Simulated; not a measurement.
# KGe4P3, BLYP: a self-consistent calculation at fixed positions

Program: an electronic-structure code (development build), plane waves with its own PAW datasets. The cell is a known structure type with other elements put in, at an estimated volume. It was generated, and needn't be a real material.

## Input

Lengths are in Å, energies in eV and positions fractional. Keys for the starting density, mixing and convergence are left out.

```yaml
crystal:
  lattice:
    - [4.12623, 0.0, 0.0]
    - [-2.063115, 3.573421, 0.0]
    - [0.0, -2.382277, 11.622345]
  atoms:
    - { symbol: K, position: [0.5, 0.0, 0.5] }
    - { symbol: Ge, position: [0.30324, 0.60648, 0.90972] }
    - { symbol: Ge, position: [0.69676, 0.39352, 0.09028] }
    - { symbol: Ge, position: [0.08656, 0.17312, 0.25968] }
    - { symbol: Ge, position: [0.91344, 0.82688, 0.74032] }
    - { symbol: P, position: [0.23407, 0.46814, 0.70221] }
    - { symbol: P, position: [0.76593, 0.53186, 0.29779] }
    - { symbol: P, position: [0.0, 0.0, 0.0] }
kpoints:
  mp_grid: { grid: [5, 5, 2], shift: [0.0, 0.5, 0.0] }
magnetization:
  spin_polarized: false
scf:
  occupations: { method: fermi_dirac, width: 0.0385 }
  lower_state_search: "off"
hamiltonian:
  pseudopotentials: { kind: paw }
  xc: blyp
basis:
  ecutwfc: 420
```

## Result

- Free energy: -21040.9958 eV per cell, -2630.1245 eV per atom (its zero depends on the PAW datasets)
- Energy extrapolated to zero smearing: -21040.9871 eV per cell
- Valence electrons: 80
- k-points at the start of the run: 18
- Spin: not polarised

Electrons near each atom are the smooth valence density's integral over a sphere (radii in Å: K 1.40, Ge 1.40, P 1.39). The spheres may overlap, only waves up to 11 Å⁻¹ are summed, and the values aren't ionic charges.

| Atom | Electrons |
|---|---|
| K 1 | 7.89 |
| Ge 2 | 12.96 |
| Ge 3 | 12.96 |
| Ge 4 | 12.98 |
| Ge 5 | 12.98 |
| P 6 | 4.68 |
| P 7 | 4.68 |
| P 8 | 4.62 |

Long-wave Fourier components of the smooth valence density, as its integral over the cell times exp(-iG·r), in electrons:

| h k l | d, Å | Re | Im |
|---|---|---|---|
| 0 0 1 | 11.622 | 14.6 | 0.00 |
| 0 0 2 | 5.811 | -9.37 | 0.00 |
| 0 0 3 | 3.874 | 2.20 | 0.00 |
| 0 1 -1 | 3.555 | 8.27 | 0.00 |
| 1 0 0 | 3.555 | 8.33 | 0.00 |
| 1 -1 0 | 3.555 | 8.33 | 0.00 |
| 0 1 0 | 3.501 | -3.29 | 0.00 |
| 1 0 -1 | 3.501 | -3.33 | 0.00 |
| 1 -1 1 | 3.501 | -3.33 | 0.00 |
| 0 1 -2 | 3.306 | 4.80 | 0.00 |
| 1 0 1 | 3.306 | 4.84 | 0.00 |
| 1 -1 -1 | 3.306 | 4.84 | 0.00 |
| 0 1 1 | 3.180 | -39.4 | 0.00 |
| 1 0 -2 | 3.180 | -39.4 | 0.00 |

This state isn't known to be the ground state.
